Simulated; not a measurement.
# InFe2Na3O6, LDA: a self-consistent calculation at fixed positions

Program: an electronic-structure code (development build), plane waves with its own PAW datasets. The cell is a known structure type with other elements put in, then strained and with its atoms displaced. It was generated, and needn't be a real material.

## Input

Lengths are in Å, energies in eV and positions fractional. Keys for the starting density, mixing and convergence are left out.

```yaml
crystal:
  lattice:
    - [2.92606, 4.659608, -0.002131]
    - [2.825688, -4.601608, -0.042525]
    - [1.968147, -0.004151, -5.477096]
  atoms:
    - { symbol: In, position: [0.03272, 0.044097, 0.976959] }
    - { symbol: Fe, position: [0.686704, 0.347106, 0.01782] }
    - { symbol: Fe, position: [0.339309, 0.60259, 0.961251] }
    - { symbol: Na, position: [0.461082, 0.488716, 0.475891] }
    - { symbol: Na, position: [0.808103, 0.18954, 0.506721] }
    - { symbol: Na, position: [0.184653, 0.845924, 0.490286] }
    - { symbol: O, position: [0.624442, 0.910711, 0.215223] }
    - { symbol: O, position: [0.055778, 0.347403, 0.7419] }
    - { symbol: O, position: [0.412233, 0.085045, 0.77899] }
    - { symbol: O, position: [0.91302, 0.569918, 0.190363] }
    - { symbol: O, position: [0.718017, 0.716889, 0.856379] }
    - { symbol: O, position: [0.300756, 0.239842, 0.174825] }
kpoints:
  mp_grid: { grid: [4, 4, 4], shift: [0.0, 0.5, 0.0] }
magnetization:
  spin_polarized: false
scf:
  occupations: { method: cold, width: 0.02 }
  lower_state_search: "off"
hamiltonian:
  pseudopotentials: { kind: paw }
  xc: lda
basis:
  ecutwfc: 420
```

## Result

- Free energy: -22025.0273 eV per cell, -1835.4189 eV per atom (its zero depends on the PAW datasets)
- Energy extrapolated to zero smearing: -22025.0272 eV per cell
- Valence electrons: 108
- k-points at the start of the run: 32
- Spin: not polarised

Electrons near each atom are the smooth valence density's integral over a sphere (radii in Å: In 1.40, Fe 1.40, Na 1.40, O 0.95). The spheres may overlap, only waves up to 11 Å⁻¹ are summed, and the values aren't ionic charges.

| Atom | Electrons |
|---|---|
| In 1 | 12.19 |
| Fe 2 | 15.98 |
| Fe 3 | 15.71 |
| Na 4 | 8.58 |
| Na 5 | 8.59 |
| Na 6 | 8.36 |
| O 7 | 5.52 |
| O 8 | 5.67 |
| O 9 | 5.55 |
| O 10 | 5.55 |
| O 11 | 5.62 |
| O 12 | 5.64 |

Long-wave Fourier components of the smooth valence density, as its integral over the cell times exp(-iG·r), in electrons:

| h k l | d, Å | Re | Im |
|---|---|---|---|
| 0 0 1 | 5.462 | 24.4 | 1.84 |
| 1 0 0 | 4.709 | -6.02 | -0.67 |
| 1 -1 0 | 4.630 | 1.53 | 1.97 |
| 0 1 0 | 4.617 | -8.98 | -9.17 |
| 1 0 1 | 4.244 | 2.91 | 5.13 |
| 0 1 1 | 4.202 | -7.54 | -1.28 |
| 1 -1 -1 | 3.547 | 12.3 | -0.73 |
| 1 -1 1 | 3.516 | 0.77 | 0.32 |
| 1 0 -1 | 3.136 | -7.76 | 1.39 |
| 0 1 -1 | 3.097 | -8.84 | -2.59 |
| 1 1 1 | 2.840 | 5.37 | -1.00 |
| 1 0 2 | 2.742 | 1.47 | -4.72 |
| 0 1 2 | 2.738 | -18.9 | -3.07 |
| 0 0 2 | 2.731 | 26.9 | 3.85 |

This state isn't known to be the ground state.
